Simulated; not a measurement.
# Ga12Fe4, LDA +U: a self-consistent calculation at fixed positions

Program: an electronic-structure code (development build), plane waves with its own PAW datasets. The cell matches entry 1534868 of the Crystallography Open Database, at 0.978 times its volume per atom.

## Input

Lengths are in Å, energies in eV and positions fractional. Keys for the starting density, mixing and convergence are left out.

```yaml
crystal:
  lattice:
    - [6.216547, 0.0, 0.0]
    - [0.0, 6.216547, 0.0]
    - [0.0, 0.0, 6.506192]
  atoms:
    - { symbol: Ga, position: [0.15558, 0.15558, 0.23796] }
    - { symbol: Ga, position: [0.34442, 0.65558, 0.73796] }
    - { symbol: Ga, position: [0.84442, 0.84442, 0.23796] }
    - { symbol: Ga, position: [0.65558, 0.34442, 0.73796] }
    - { symbol: Ga, position: [0.65558, 0.34442, 0.26204] }
    - { symbol: Ga, position: [0.84442, 0.84442, 0.76204] }
    - { symbol: Ga, position: [0.34442, 0.65558, 0.26204] }
    - { symbol: Ga, position: [0.15558, 0.15558, 0.76204] }
    - { symbol: Ga, position: [0.5, 0.0, 0.0] }
    - { symbol: Ga, position: [0.5, 0.0, 0.5] }
    - { symbol: Ga, position: [0.0, 0.5, 0.5] }
    - { symbol: Ga, position: [0.0, 0.5, 0.0] }
    - { symbol: Fe, position: [0.8437, 0.1563, 0.0] }
    - { symbol: Fe, position: [0.3437, 0.3437, 0.5] }
    - { symbol: Fe, position: [0.1563, 0.8437, 0.0] }
    - { symbol: Fe, position: [0.6563, 0.6563, 0.5] }
kpoints:
  mp_grid: { grid: [3, 3, 3], shift: [0.0, 0.0, 0.0] }
magnetization:
  spin_polarized: false
scf:
  occupations: { method: fermi_dirac }
  lower_state_search: "off"
hamiltonian:
  pseudopotentials: { kind: paw }
  xc: lda
  hubbard:
    projectors: all-electron-ortho-atomic
    sites: [{ species: Fe, l: d, u_eff: 6.43 }]
basis:
  ecutwfc: 420
```

## Result

- Free energy: -62143.0898 eV per cell, -3883.9431 eV per atom (its zero depends on the PAW datasets)
- Energy extrapolated to zero smearing: -62143.0769 eV per cell
- Valence electrons: 220
- k-points at the start of the run: 6
- Spin: not polarised

Electrons near each atom are the smooth valence density's integral over a sphere (radii in Å: Ga 1.40, Fe 1.40). The spheres may overlap, only waves up to 11 Å⁻¹ are summed, and the values aren't ionic charges.

| Atom | Electrons |
|---|---|
| Ga 1 | 12.11 |
| Ga 2 | 12.11 |
| Ga 3 | 12.11 |
| Ga 4 | 12.11 |
| Ga 5 | 12.11 |
| Ga 6 | 12.11 |
| Ga 7 | 12.11 |
| Ga 8 | 12.11 |
| Ga 9 | 12.17 |
| Ga 10 | 12.17 |
| Ga 11 | 12.17 |
| Ga 12 | 12.17 |
| Fe 13 | 16.33 |
| Fe 14 | 16.33 |
| Fe 15 | 16.33 |
| Fe 16 | 16.33 |

Eigenvalues of the Hubbard occupation matrices (for one spin):

- Fe 13 3d: 0.54 0.73 0.75 0.79 0.84
- Fe 14 3d: 0.54 0.73 0.75 0.79 0.84
- Fe 15 3d: 0.54 0.73 0.75 0.79 0.84
- Fe 16 3d: 0.54 0.73 0.75 0.79 0.84

Long-wave Fourier components of the smooth valence density, as its integral over the cell times exp(-iG·r), in electrons:

| h k l | d, Å | Re | Im |
|---|---|---|---|
| 0 1 1 | 4.495 | 34.3 | 0.00 |
| 0 1 -1 | 4.495 | 34.3 | 0.00 |
| 1 0 1 | 4.495 | 34.3 | 0.00 |
| 1 0 -1 | 4.495 | 34.3 | 0.00 |
| 1 1 0 | 4.396 | 0.76 | 0.00 |
| 1 -1 0 | 4.396 | 0.76 | 0.00 |
| 1 1 1 | 3.642 | 31.4 | 0.00 |
| 1 1 -1 | 3.642 | 31.4 | 0.00 |
| 1 -1 1 | 3.642 | -31.4 | 0.00 |
| 1 -1 -1 | 3.642 | -31.4 | 0.00 |
| 0 0 2 | 3.253 | 11.4 | 0.00 |
| 0 2 0 | 3.108 | -9.11 | 0.00 |
| 2 0 0 | 3.108 | -9.11 | 0.00 |
| 1 2 0 | 2.780 | -19.5 | 0.00 |

This state isn't known to be the ground state.
